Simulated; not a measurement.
# Cr2, PBE: a self-consistent calculation at fixed positions

Program: an electronic-structure code (development build), plane waves with its own PAW datasets. The cell is disordered. It was generated, and needn't be a real material.

## Input

Lengths are in Å, energies in eV and positions fractional. Keys for the starting density, mixing and convergence are left out.

```yaml
crystal:
  lattice:
    - [2.765289, 0.213717, -0.276815]
    - [-0.258072, 3.588363, 0.338074]
    - [0.249681, 0.135802, 2.891394]
  atoms:
    - { symbol: Cr, position: [0.449705, 0.701543, 0.562506] }
    - { symbol: Cr, position: [0.951619, 0.109301, 0.99441] }
kpoints:
  mp_grid: { grid: [6, 5, 6], shift: [0.5, 0.5, 0.0] }
magnetization:
  spin_polarized: false
scf:
  occupations: { method: fermi_dirac }
  lower_state_search: "off"
hamiltonian:
  pseudopotentials: { kind: paw }
  xc: pbe
basis:
  ecutwfc: 420
```

## Result

- Free energy: -6754.1191 eV per cell, -3377.0596 eV per atom (its zero depends on the PAW datasets)
- Energy extrapolated to zero smearing: -6754.0664 eV per cell
- Valence electrons: 28
- k-points at the start of the run: 90
- Spin: not polarised

Electrons near each atom are the smooth valence density's integral over a sphere (radii in Å: Cr 1.40). The spheres may overlap, only waves up to 11 Å⁻¹ are summed, and the values aren't ionic charges.

| Atom | Electrons |
|---|---|
| Cr 1 | 13.48 |
| Cr 2 | 13.48 |

Long-wave Fourier components of the smooth valence density, as its integral over the cell times exp(-iG·r), in electrons:

| h k l | d, Å | Re | Im |
|---|---|---|---|
| 0 1 0 | 3.581 | 4.99 | 3.37 |
| 0 0 1 | 2.879 | 0.69 | 3.82 |
| 1 0 0 | 2.787 | 0.03 | -0.10 |
| 0 1 1 | 2.406 | 5.56 | -12.6 |
| 1 -1 0 | 2.202 | 3.87 | 13.2 |
| 1 1 0 | 2.197 | 10.8 | -8.54 |
| 0 1 -1 | 2.111 | 9.62 | -9.87 |
| 1 0 -1 | 2.012 | 11.3 | 6.04 |
| 1 0 1 | 1.993 | 12.6 | 1.67 |
| 1 -1 -1 | 1.830 | 5.75 | -0.61 |
| 1 1 1 | 1.813 | 4.17 | 3.70 |
| 0 2 0 | 1.791 | -3.57 | -8.87 |
| 1 1 -1 | 1.687 | 0.34 | 0.64 |
| 1 -1 1 | 1.678 | 0.75 | -0.37 |

This state isn't known to be the ground state.
